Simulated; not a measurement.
# SrSnHGaBa2Mn2F8, a composed functional: a self-consistent calculation at fixed positions

Program: an electronic-structure code (development build), plane waves with its own PAW datasets. The cell is a stack of two films. It was generated, and needn't be a real material.

## Input

Lengths are in Å, energies in eV and positions fractional. Keys for the starting density, mixing and convergence are left out.

```yaml
crystal:
  lattice:
    - [6.413572, 0.011509, 0.00903]
    - [0.738241, 4.234458, -0.004612]
    - [0.015219, -0.014455, 10.856026]
  atoms:
    - { symbol: Sr, position: [0.460302, 0.801466, 0.123454] }
    - { symbol: Sn, position: [0.87186, 0.096998, 0.159873] }
    - { symbol: H, position: [0.298395, 0.398584, 0.206796] }
    - { symbol: Ga, position: [0.079526, 0.495302, 0.104553] }
    - { symbol: Ba, position: [0.251877, 0.392374, 0.685742] }
    - { symbol: Ba, position: [0.749975, 0.910136, 0.930128] }
    - { symbol: Mn, position: [0.702512, 0.904749, 0.595339] }
    - { symbol: Mn, position: [0.217359, 0.893256, 0.372573] }
    - { symbol: F, position: [0.991689, 0.897289, 0.698136] }
    - { symbol: F, position: [0.479354, 0.403556, 0.912687] }
    - { symbol: F, position: [0.512295, 0.901148, 0.743003] }
    - { symbol: F, position: [0.014439, 0.389989, 0.873465] }
    - { symbol: F, position: [0.37425, 0.89306, 0.527558] }
    - { symbol: F, position: [0.865823, 0.890751, 0.435337] }
    - { symbol: F, position: [0.686413, 0.39907, 0.586825] }
    - { symbol: F, position: [0.187726, 0.396962, 0.373938] }
kpoints:
  mp_grid: { grid: [3, 4, 2], shift: [0.5, 0.5, 0.5] }
magnetization:
  spin_polarized: false
scf:
  occupations: { method: fermi_dirac }
  lower_state_search: "off"
hamiltonian:
  pseudopotentials: { kind: paw }
  xc: { exchange: { pbe: 0.56, b88: 0.44 }, correlation: pbesol }
basis:
  ecutwfc: 420
```

## Result

- Free energy: -39650.7377 eV per cell, -2478.1711 eV per atom (its zero depends on the PAW datasets)
- Energy extrapolated to zero smearing: -39650.4240 eV per cell
- Valence electrons: 144
- k-points at the start of the run: 12
- Spin: not polarised

Electrons near each atom are the smooth valence density's integral over a sphere (radii in Å: Sr 1.40, Sn 1.40, H 0.66, Ga 1.40, Ba 1.40, Mn 1.40, F 0.96). The spheres may overlap, only waves up to 11 Å⁻¹ are summed, and the values aren't ionic charges.

| Atom | Electrons |
|---|---|
| Sr 1 | 8.13 |
| Sn 2 | 12.49 |
| H 3 | 0.62 |
| Ga 4 | 12.15 |
| Ba 5 | 7.35 |
| Ba 6 | 7.51 |
| Mn 7 | 14.24 |
| Mn 8 | 14.10 |
| F 9 | 6.68 |
| F 10 | 6.67 |
| F 11 | 6.73 |
| F 12 | 6.68 |
| F 13 | 6.70 |
| F 14 | 6.63 |
| F 15 | 6.65 |
| F 16 | 6.64 |

Long-wave Fourier components of the smooth valence density, as its integral over the cell times exp(-iG·r), in electrons:

| h k l | d, Å | Re | Im |
|---|---|---|---|
| 0 0 1 | 10.856 | -9.18 | 2.67 |
| 1 0 0 | 6.316 | 9.31 | -0.37 |
| 1 0 1 | 5.467 | -9.41 | -12.5 |
| 1 0 -1 | 5.452 | 22.5 | 20.4 |
| 0 0 2 | 5.428 | 6.02 | -17.0 |
| 0 1 0 | 4.233 | 18.9 | 13.3 |
| 1 0 2 | 4.123 | 15.7 | 12.0 |
| 1 0 -2 | 4.110 | -27.6 | 5.69 |
| 0 1 -1 | 3.947 | -22.0 | -13.8 |
| 0 1 1 | 3.940 | -22.7 | -15.8 |
| 1 1 0 | 3.838 | -7.38 | 10.9 |
| 1 1 -1 | 3.619 | 2.60 | 15.8 |
| 0 0 3 | 3.619 | -2.98 | -7.93 |
| 1 1 1 | 3.618 | -9.83 | -9.71 |

This state isn't known to be the ground state.
